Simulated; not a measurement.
# GaHSnBaEuRbCo2, PBE: a self-consistent calculation at fixed positions

Program: an electronic-structure code (development build), plane waves with its own PAW datasets. The cell is a stack of two films. It was generated, and needn't be a real material.

## Input

Lengths are in Å, energies in eV and positions fractional. Keys for the starting density, mixing and convergence are left out.

```yaml
crystal:
  lattice:
    - [4.697857, -0.000544, -0.001635]
    - [-2.348457, -4.046232, 0.006388]
    - [-0.003397, -0.013365, 9.700409]
  atoms:
    - { symbol: Ga, position: [0.760743, 0.765758, 0.185476] }
    - { symbol: H, position: [0.757841, 0.800415, 0.356394] }
    - { symbol: Sn, position: [0.09005, 0.47722, 0.123365] }
    - { symbol: Ba, position: [0.462221, 0.14376, 0.404243] }
    - { symbol: Eu, position: [0.646794, 0.344466, 0.805111] }
    - { symbol: Rb, position: [0.236314, 0.615789, 0.597295] }
    - { symbol: Co, position: [0.245304, 0.701757, 0.899783] }
    - { symbol: Co, position: [0.900301, 0.966239, 0.681624] }
kpoints:
  mp_grid: { grid: [5, 5, 2], shift: [0.0, 0.0, 0.0] }
magnetization:
  spin_polarized: false
scf:
  occupations: { method: fermi_dirac }
  lower_state_search: "off"
hamiltonian:
  pseudopotentials: { kind: paw }
  xc: pbe
basis:
  ecutwfc: 420
```

## Result

- Free energy: -38047.6625 eV per cell, -4755.9578 eV per atom (its zero depends on the PAW datasets)
- Energy extrapolated to zero smearing: -38047.2114 eV per cell
- Valence electrons: 98
- k-points at the start of the run: 26
- Spin: not polarised

Electrons near each atom are the smooth valence density's integral over a sphere (radii in Å: Ga 1.40, H 0.66, Sn 1.40, Ba 1.40, Eu 1.40, Rb 1.40, Co 1.39). The spheres may overlap, only waves up to 11 Å⁻¹ are summed, and the values aren't ionic charges.

| Atom | Electrons |
|---|---|
| Ga 1 | 12.10 |
| H 2 | 0.67 |
| Sn 3 | 12.38 |
| Ba 4 | 7.45 |
| Eu 5 | 14.88 |
| Rb 6 | 7.72 |
| Co 7 | 16.54 |
| Co 8 | 16.41 |

Long-wave Fourier components of the smooth valence density, as its integral over the cell times exp(-iG·r), in electrons:

| h k l | d, Å | Re | Im |
|---|---|---|---|
| 0 0 1 | 9.700 | 11.6 | 18.0 |
| 0 0 2 | 4.850 | -18.6 | -7.11 |
| 1 0 0 | 4.063 | 9.56 | 2.69 |
| 1 -1 0 | 4.062 | -7.24 | 4.55 |
| 0 1 0 | 4.046 | -6.53 | 16.1 |
| 1 -1 -1 | 3.750 | -17.6 | 7.77 |
| 1 0 1 | 3.749 | 3.75 | -6.05 |
| 1 0 -1 | 3.747 | 2.09 | -7.25 |
| 1 -1 1 | 3.744 | -11.2 | -3.40 |
| 0 1 1 | 3.738 | -13.9 | 14.6 |
| 0 1 -1 | 3.731 | -20.2 | 3.39 |
| 0 0 3 | 3.233 | -12.5 | 0.93 |
| 1 -1 -2 | 3.117 | -35.2 | 25.5 |
| 1 0 2 | 3.116 | 7.69 | -45.9 |

This state isn't known to be the ground state.
